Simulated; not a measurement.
# Cl2Na4, PBE0: a self-consistent calculation at fixed positions

Program: an electronic-structure code (development build), plane waves with its own PAW datasets. The cell is a known structure type with other elements put in, then strained and with its atoms displaced. It was generated, and needn't be a real material.

## Input

Lengths are in Å, energies in eV and positions fractional. Keys for the starting density, mixing and convergence are left out.

```yaml
crystal:
  lattice:
    - [4.564066, 0.131591, 0.091077]
    - [-2.168072, 4.042448, -0.11941]
    - [0.119635, -0.112047, 5.880829]
  atoms:
    - { symbol: Cl, position: [0.347651, 0.687964, 0.24871] }
    - { symbol: Cl, position: [0.630414, 0.31505, 0.759316] }
    - { symbol: Na, position: [0.920824, 0.980824, 0.002231] }
    - { symbol: Na, position: [0.96704, 0.961887, 0.47158] }
    - { symbol: Na, position: [0.311666, 0.643698, 0.73168] }
    - { symbol: Na, position: [0.634204, 0.333026, 0.2745] }
kpoints:
  mp_grid: { grid: [3, 3, 2], shift: [0, 0, 0] }
magnetization:
  spin_polarized: false
scf:
  occupations: { method: gaussian, width: 0.277 }
hamiltonian:
  pseudopotentials: { kind: paw }
  xc: pbe0
basis:
  ecutwfc: 420
```

## Result

The hybrid ran on the mesh above. Its free energy and density were then corrected to a 5×5×3 mesh, by adding the change that a PBE run showed between the two meshes.

- Free energy: -8110.4979 eV per cell, -1351.7497 eV per atom (its zero depends on the PAW datasets)
- Valence electrons: 50
- k-points at the start of the run: 10
- Spin: not polarised

Electrons near each atom are the smooth valence density's integral over a sphere (radii in Å: Cl 1.28, Na 1.40). The spheres may overlap, only waves up to 11 Å⁻¹ are summed, and the values aren't ionic charges.

| Atom | Electrons |
|---|---|
| Cl 1 | 6.30 |
| Cl 2 | 6.28 |
| Na 3 | 8.40 |
| Na 4 | 8.47 |
| Na 5 | 8.40 |
| Na 6 | 8.44 |

Long-wave Fourier components of the smooth valence density, as its integral over the cell times exp(-iG·r), in electrons:

| h k l | d, Å | Re | Im |
|---|---|---|---|
| 0 0 1 | 5.874 | -1.68 | -1.51 |
| 0 1 0 | 4.101 | 2.58 | 2.04 |
| 1 0 0 | 4.084 | 0.02 | 3.28 |
| 1 -1 0 | 3.889 | 3.88 | 1.53 |
| 0 1 -1 | 3.425 | 4.63 | 1.58 |
| 1 0 1 | 3.382 | 5.70 | 2.25 |
| 1 -1 1 | 3.326 | -5.06 | 0.88 |
| 1 0 -1 | 3.325 | -5.32 | 1.73 |
| 0 1 1 | 3.303 | -2.48 | -2.88 |
| 1 -1 -1 | 3.165 | 5.71 | 4.79 |
| 0 0 2 | 2.937 | -6.88 | 2.94 |
| 0 1 -2 | 2.433 | 17.3 | 0.68 |
| 1 -1 2 | 2.407 | 21.4 | 4.44 |
| 1 1 0 | 2.406 | 26.5 | 9.19 |

This state isn't known to be the ground state.
